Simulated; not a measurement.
# RbF6Bi, HSE06: a self-consistent calculation at fixed positions

Program: an electronic-structure code (development build), plane waves with its own PAW datasets. The cell is a known structure type with other elements put in, then strained and with its atoms displaced. It was generated, and needn't be a real material.

## Input

Lengths are in Å, energies in eV and positions fractional. Keys for the starting density, mixing and convergence are left out.

```yaml
crystal:
  lattice:
    - [3.828718, 2.22854, 2.714309]
    - [-3.929694, 2.261992, 2.83171]
    - [-0.021518, -4.409995, 2.706154]
  atoms:
    - { symbol: Rb, position: [0.531169, 0.531553, 0.511772] }
    - { symbol: F, position: [0.706751, 0.770255, 0.114032] }
    - { symbol: F, position: [0.083936, 0.712003, 0.798952] }
    - { symbol: F, position: [0.802833, 0.083823, 0.673664] }
    - { symbol: F, position: [0.274854, 0.224005, 0.896431] }
    - { symbol: F, position: [0.912924, 0.292896, 0.212903] }
    - { symbol: F, position: [0.207764, 0.885046, 0.30833] }
    - { symbol: Bi, position: [0.059531, 0.957645, 0.994966] }
kpoints:
  mp_grid: { grid: [2, 2, 2], shift: [0, 0, 0] }
magnetization:
  spin_polarized: false
scf:
  occupations: { method: fermi_dirac }
hamiltonian:
  pseudopotentials: { kind: paw }
  xc: hse06
basis:
  ecutwfc: 420
```

## Result

The hybrid ran on the mesh above. Its free energy and density were then corrected to a 4×4×4 mesh, by adding the change that a PBE run showed between the two meshes.

- Free energy: -20514.8054 eV per cell, -2564.3507 eV per atom (its zero depends on the PAW datasets)
- Valence electrons: 66
- k-points at the start of the run: 8
- Spin: not polarised

Electrons near each atom are the smooth valence density's integral over a sphere (radii in Å: Rb 1.40, F 0.96, Bi 1.40). The spheres may overlap, only waves up to 11 Å⁻¹ are summed, and the values aren't ionic charges.

| Atom | Electrons |
|---|---|
| Rb 1 | 7.45 |
| F 2 | 6.70 |
| F 3 | 7.09 |
| F 4 | 6.67 |
| F 5 | 6.79 |
| F 6 | 6.65 |
| F 7 | 6.84 |
| Bi 8 | 14.45 |

Long-wave Fourier components of the smooth valence density, as its integral over the cell times exp(-iG·r), in electrons:

| h k l | d, Å | Re | Im |
|---|---|---|---|
| 0 1 0 | 5.306 | 13.6 | 5.21 |
| 1 0 0 | 5.150 | 16.3 | -2.63 |
| 0 0 1 | 5.130 | 12.9 | -0.04 |
| 1 -1 0 | 3.878 | 12.0 | -4.65 |
| 0 1 -1 | 3.864 | 8.25 | 0.92 |
| 1 0 -1 | 3.837 | 10.5 | -6.06 |
| 1 1 0 | 3.537 | 14.4 | -3.23 |
| 0 1 1 | 3.534 | 12.6 | 2.15 |
| 1 0 1 | 3.461 | 15.1 | -4.61 |
| 1 -1 -1 | 3.112 | 8.78 | -7.66 |
| 1 1 -1 | 3.107 | 9.28 | -0.33 |
| 1 -1 1 | 3.075 | 10.0 | -3.62 |
| 1 1 1 | 2.749 | -22.8 | 0.05 |
| 0 2 0 | 2.653 | -6.49 | 2.61 |

This state isn't known to be the ground state.
